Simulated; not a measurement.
# H2Br2, a composed functional: a self-consistent calculation at fixed positions

Program: an electronic-structure code (development build), plane waves with its own PAW datasets. The cell is a slab in vacuum. It was generated, and needn't be a real material.

## Input

Lengths are in Å, energies in eV and positions fractional. Keys for the starting density, mixing and convergence are left out.

```yaml
crystal:
  lattice:
    - [5.529353, 0.0, 0.0]
    - [-0.142452, 4.054697, 0.0]
    - [0.0, 0.0, 19.08159834]
  atoms:
    - { symbol: H, position: [0.820822, 0.081796, 0.48002356] }
    - { symbol: H, position: [0.306794, 0.975702, 0.50978321] }
    - { symbol: Br, position: [0.01259, 0.284922, 0.44545535] }
    - { symbol: Br, position: [0.502207, 0.800628, 0.55454465] }
kpoints:
  mp_grid: { grid: [3, 5, 1], shift: [0.5, 0.5, 0.0] }
magnetization:
  spin_polarized: false
scf:
  occupations: { method: methfessel_paxton, width: 0.0175 }
  lower_state_search: "off"
hamiltonian:
  pseudopotentials: { kind: paw }
  xc: { exchange: { rpbe: 0.18, slater: 0.82 }, correlation: pbesol }
efield:
  axis: 3
  dipole_correction: true
basis:
  ecutwfc: 420
```

## Result

- Free energy: -5401.2868 eV per cell, -1350.3217 eV per atom (its zero depends on the PAW datasets)
- Energy extrapolated to zero smearing: -5401.2868 eV per cell
- Valence electrons: 16
- k-points at the start of the run: 8
- Spin: not polarised

Electrons near each atom are the smooth valence density's integral over a sphere (radii in Å: H 0.66, Br 1.40). The spheres may overlap, only waves up to 11 Å⁻¹ are summed, and the values aren't ionic charges.

| Atom | Electrons |
|---|---|
| H 1 | 0.62 |
| H 2 | 0.56 |
| Br 3 | 6.13 |
| Br 4 | 6.07 |

Long-wave Fourier components of the smooth valence density, as its integral over the cell times exp(-iG·r), in electrons:

| h k l | d, Å | Re | Im |
|---|---|---|---|
| 0 0 1 | 19.082 | -14.8 | -0.05 |
| 0 0 2 | 9.541 | 11.7 | 0.10 |
| 0 0 3 | 6.361 | -7.53 | -0.13 |
| 1 0 0 | 5.526 | 0.04 | -0.38 |
| 1 0 1 | 5.308 | -0.01 | -3.25 |
| 1 0 -1 | 5.308 | -0.07 | 3.96 |
| 1 0 2 | 4.782 | -0.04 | 6.07 |
| 1 0 -2 | 4.782 | 0.09 | -6.64 |
| 0 0 4 | 4.770 | 3.37 | 0.14 |
| 1 0 3 | 4.171 | 0.09 | -7.50 |
| 1 0 -3 | 4.171 | -0.11 | 7.89 |
| 0 1 0 | 4.055 | 1.70 | -0.38 |
| 0 1 1 | 3.966 | -4.34 | 1.06 |
| 0 1 -1 | 3.966 | 1.09 | -0.34 |

This state isn't known to be the ground state.
